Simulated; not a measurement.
# Hg4Pb2P4, PBE: a self-consistent calculation at fixed positions

Program: an electronic-structure code (development build), plane waves with its own PAW datasets. The cell is a known structure type with other elements put in, then strained and with its atoms displaced. It was generated, and needn't be a real material.

## Input

Lengths are in Å, energies in eV and positions fractional. Keys for the starting density, mixing and convergence are left out.

```yaml
crystal:
  lattice:
    - [3.373934, -0.022181, 0.00403]
    - [1.725935, -5.946995, -0.018879]
    - [-0.01397, -0.041226, -11.616901]
  atoms:
    - { symbol: Hg, position: [0.216027, 0.584931, 0.752602] }
    - { symbol: Hg, position: [0.798766, 0.421753, 0.242846] }
    - { symbol: Hg, position: [0.970034, 0.039014, 0.015205] }
    - { symbol: Hg, position: [0.937664, 0.989798, 0.487654] }
    - { symbol: Pb, position: [0.437242, 0.052707, 0.723724] }
    - { symbol: Pb, position: [0.504214, 0.017396, 0.256911] }
    - { symbol: P, position: [0.211233, 0.598352, 0.955242] }
    - { symbol: P, position: [0.850135, 0.396858, 0.472371] }
    - { symbol: P, position: [0.851125, 0.430452, 0.034406] }
    - { symbol: P, position: [0.098921, 0.625577, 0.501017] }
kpoints:
  mp_grid: { grid: [6, 3, 2], shift: [0.5, 0.5, 0.5] }
magnetization:
  spin_polarized: false
scf:
  occupations: { method: fermi_dirac }
  lower_state_search: "off"
hamiltonian:
  pseudopotentials: { kind: paw }
  xc: pbe
basis:
  ecutwfc: 420
```

## Result

- Free energy: -82084.3767 eV per cell, -8208.4377 eV per atom (its zero depends on the PAW datasets)
- Energy extrapolated to zero smearing: -82084.2988 eV per cell
- Valence electrons: 128
- k-points at the start of the run: 18
- Spin: not polarised

Electrons near each atom are the smooth valence density's integral over a sphere (radii in Å: Hg 1.40, Pb 1.40, P 1.39). The spheres may overlap, only waves up to 11 Å⁻¹ are summed, and the values aren't ionic charges.

| Atom | Electrons |
|---|---|
| Hg 1 | 18.63 |
| Hg 2 | 18.69 |
| Hg 3 | 18.65 |
| Hg 4 | 18.90 |
| Pb 5 | 11.94 |
| Pb 6 | 12.03 |
| P 7 | 4.92 |
| P 8 | 4.99 |
| P 9 | 5.06 |
| P 10 | 5.26 |

Long-wave Fourier components of the smooth valence density, as its integral over the cell times exp(-iG·r), in electrons:

| h k l | d, Å | Re | Im |
|---|---|---|---|
| 0 0 1 | 11.617 | -1.85 | -3.97 |
| 0 1 0 | 5.935 | 14.1 | -6.49 |
| 0 0 2 | 5.808 | -8.93 | -2.69 |
| 0 1 1 | 5.301 | -20.0 | -7.52 |
| 0 1 -1 | 5.270 | 11.7 | -1.77 |
| 0 1 2 | 4.166 | 26.2 | -1.24 |
| 0 1 -2 | 4.137 | 33.0 | 4.22 |
| 0 0 3 | 3.872 | 1.63 | -7.59 |
| 1 1 0 | 3.256 | 15.8 | 5.13 |
| 0 1 3 | 3.254 | 15.4 | -10.1 |
| 1 0 0 | 3.234 | 21.2 | 4.45 |
| 0 1 -3 | 3.233 | -2.23 | -0.08 |
| 1 1 -1 | 3.136 | 28.0 | -6.75 |
| 1 1 1 | 3.135 | -20.6 | -6.96 |

This state isn't known to be the ground state.
